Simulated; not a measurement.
# O8Nd2In2, PBE: a self-consistent calculation at fixed positions

Program: an electronic-structure code (development build), plane waves with its own PAW datasets. The cell is a known structure type with other elements put in, at an estimated volume. It was generated, and needn't be a real material.

## Input

Lengths are in Å, energies in eV and positions fractional. Keys for the starting density, mixing and convergence are left out.

```yaml
crystal:
  lattice:
    - [5.172983, 0.0, 0.0]
    - [0.0, 6.184907, 0.0]
    - [-0.137361, 0.0, 5.521364]
  atoms:
    - { symbol: O, position: [0.23977, 0.11908, 0.59863] }
    - { symbol: O, position: [0.76023, 0.11908, 0.90137] }
    - { symbol: O, position: [0.76023, 0.88092, 0.40137] }
    - { symbol: O, position: [0.23977, 0.88092, 0.09863] }
    - { symbol: O, position: [0.28482, 0.39701, 0.06319] }
    - { symbol: O, position: [0.71518, 0.39701, 0.43681] }
    - { symbol: O, position: [0.71518, 0.60299, 0.93681] }
    - { symbol: O, position: [0.28482, 0.60299, 0.56319] }
    - { symbol: Nd, position: [0.5, 0.67397, 0.25] }
    - { symbol: Nd, position: [0.5, 0.32603, 0.75] }
    - { symbol: In, position: [0.0, 0.17845, 0.25] }
    - { symbol: In, position: [0.0, 0.82155, 0.75] }
kpoints:
  mp_grid: { grid: [4, 3, 3], shift: [0.5, 0.5, 0.0] }
magnetization:
  spin_polarized: false
scf:
  occupations: { method: fermi_dirac, width: 0.0276 }
  lower_state_search: "off"
hamiltonian:
  pseudopotentials: { kind: paw }
  xc: pbe
basis:
  ecutwfc: 420
```

## Result

- Free energy: -30398.9234 eV per cell, -2533.2436 eV per atom (its zero depends on the PAW datasets)
- Energy extrapolated to zero smearing: -30398.8812 eV per cell
- Valence electrons: 102
- k-points at the start of the run: 12
- Spin: not polarised

Electrons near each atom are the smooth valence density's integral over a sphere (radii in Å: O 0.95, Nd 1.40, In 1.40). The spheres may overlap, only waves up to 11 Å⁻¹ are summed, and the values aren't ionic charges.

| Atom | Electrons |
|---|---|
| O 1 | 5.62 |
| O 2 | 5.62 |
| O 3 | 5.62 |
| O 4 | 5.62 |
| O 5 | 5.61 |
| O 6 | 5.61 |
| O 7 | 5.61 |
| O 8 | 5.61 |
| Nd 9 | 12.14 |
| Nd 10 | 12.14 |
| In 11 | 11.22 |
| In 12 | 11.22 |

Long-wave Fourier components of the smooth valence density, as its integral over the cell times exp(-iG·r), in electrons:

| h k l | d, Å | Re | Im |
|---|---|---|---|
| 0 1 0 | 6.185 | -2.27 | 0.00 |
| 1 0 0 | 5.171 | -3.49 | 0.00 |
| 0 1 1 | 4.119 | 2.59 | 0.00 |
| 0 1 -1 | 4.119 | -2.59 | 0.00 |
| 1 1 0 | 3.967 | 20.3 | 0.00 |
| 1 -1 0 | 3.967 | 20.3 | 0.00 |
| 1 1 -1 | 3.251 | 25.7 | 0.00 |
| 1 -1 -1 | 3.251 | -25.7 | 0.00 |
| 1 1 1 | 3.193 | -24.8 | 0.00 |
| 1 -1 1 | 3.193 | 24.8 | 0.00 |
| 0 2 0 | 3.092 | -11.0 | 0.00 |
| 0 0 2 | 2.761 | -8.16 | 0.00 |
| 0 2 1 | 2.698 | -4.08 | 0.00 |
| 0 2 -1 | 2.698 | 4.08 | 0.00 |

This state isn't known to be the ground state.
